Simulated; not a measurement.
# Ir2Sr2Ag4, a composed functional: a self-consistent calculation at fixed positions

Program: an electronic-structure code (development build), plane waves with its own PAW datasets. The cell is a known structure type with other elements put in, then strained and with its atoms displaced. It was generated, and needn't be a real material.

## Input

Lengths are in Å, energies in eV and positions fractional. Keys for the starting density, mixing and convergence are left out.

```yaml
crystal:
  lattice:
    - [-0.03535, 4.187776, -0.029552]
    - [4.177274, -0.03535, 0.006387]
    - [2.054834, 2.150835, -10.867233]
  atoms:
    - { symbol: Ir, position: [0.807108, 0.272555, 0.468671] }
    - { symbol: Ir, position: [0.329382, 0.800661, 0.490063] }
    - { symbol: Sr, position: [0.072446, 0.125116, 0.756177] }
    - { symbol: Sr, position: [0.846605, 0.880582, 0.244861] }
    - { symbol: Ag, position: [0.279552, 0.317364, 0.349286] }
    - { symbol: Ag, position: [0.67454, 0.698499, 0.634246] }
    - { symbol: Ag, position: [0.445843, 0.944359, 0.003577] }
    - { symbol: Ag, position: [0.036988, 0.50566, 0.996362] }
kpoints:
  mp_grid: { grid: [3, 3, 1], shift: [0, 0, 0] }
magnetization:
  spin_polarized: false
scf:
  occupations: { method: fermi_dirac, width: 0.0124 }
hamiltonian:
  pseudopotentials: { kind: paw }
  xc:
    exchange: pbe
    correlation: pbe
    exx: { coeff: 0.219, omega: 0.247 }
basis:
  ecutwfc: 420
```

## Result

The hybrid ran on the mesh above. Its free energy and density were then corrected to a 5×5×2 mesh, by adding the change that a PBE run showed between the two meshes.

- Free energy: -61335.1572 eV per cell, -7666.8946 eV per atom (its zero depends on the PAW datasets)
- Valence electrons: 130
- k-points at the start of the run: 5
- Spin: not polarised

Electrons near each atom are the smooth valence density's integral over a sphere (radii in Å: Ir 1.40, Sr 1.40, Ag 1.40). The spheres may overlap, only waves up to 11 Å⁻¹ are summed, and the values aren't ionic charges.

| Atom | Electrons |
|---|---|
| Ir 1 | 16.17 |
| Ir 2 | 15.99 |
| Sr 3 | 7.99 |
| Sr 4 | 8.07 |
| Ag 5 | 18.77 |
| Ag 6 | 18.35 |
| Ag 7 | 18.05 |
| Ag 8 | 18.05 |

Long-wave Fourier components of the smooth valence density, as its integral over the cell times exp(-iG·r), in electrons:

| h k l | d, Å | Re | Im |
|---|---|---|---|
| 0 0 1 | 10.855 | -17.8 | -5.40 |
| 0 0 2 | 5.427 | 38.7 | 6.67 |
| 1 0 1 | 4.122 | -3.93 | -10.1 |
| 0 1 0 | 4.104 | -0.82 | 5.68 |
| 1 0 0 | 4.101 | -1.70 | -6.82 |
| 0 1 1 | 4.099 | -10.8 | 5.15 |
| 1 0 2 | 3.646 | 15.3 | -1.05 |
| 0 1 -1 | 3.622 | 18.1 | 3.58 |
| 0 0 3 | 3.618 | 31.6 | -4.67 |
| 0 1 2 | 3.613 | 25.0 | 5.93 |
| 1 0 -1 | 3.603 | 20.3 | -7.90 |
| 1 0 3 | 3.035 | -17.9 | -12.6 |
| 0 1 -2 | 3.014 | -29.5 | 9.58 |
| 0 1 3 | 3.006 | -31.6 | 0.50 |

This state isn't known to be the ground state.
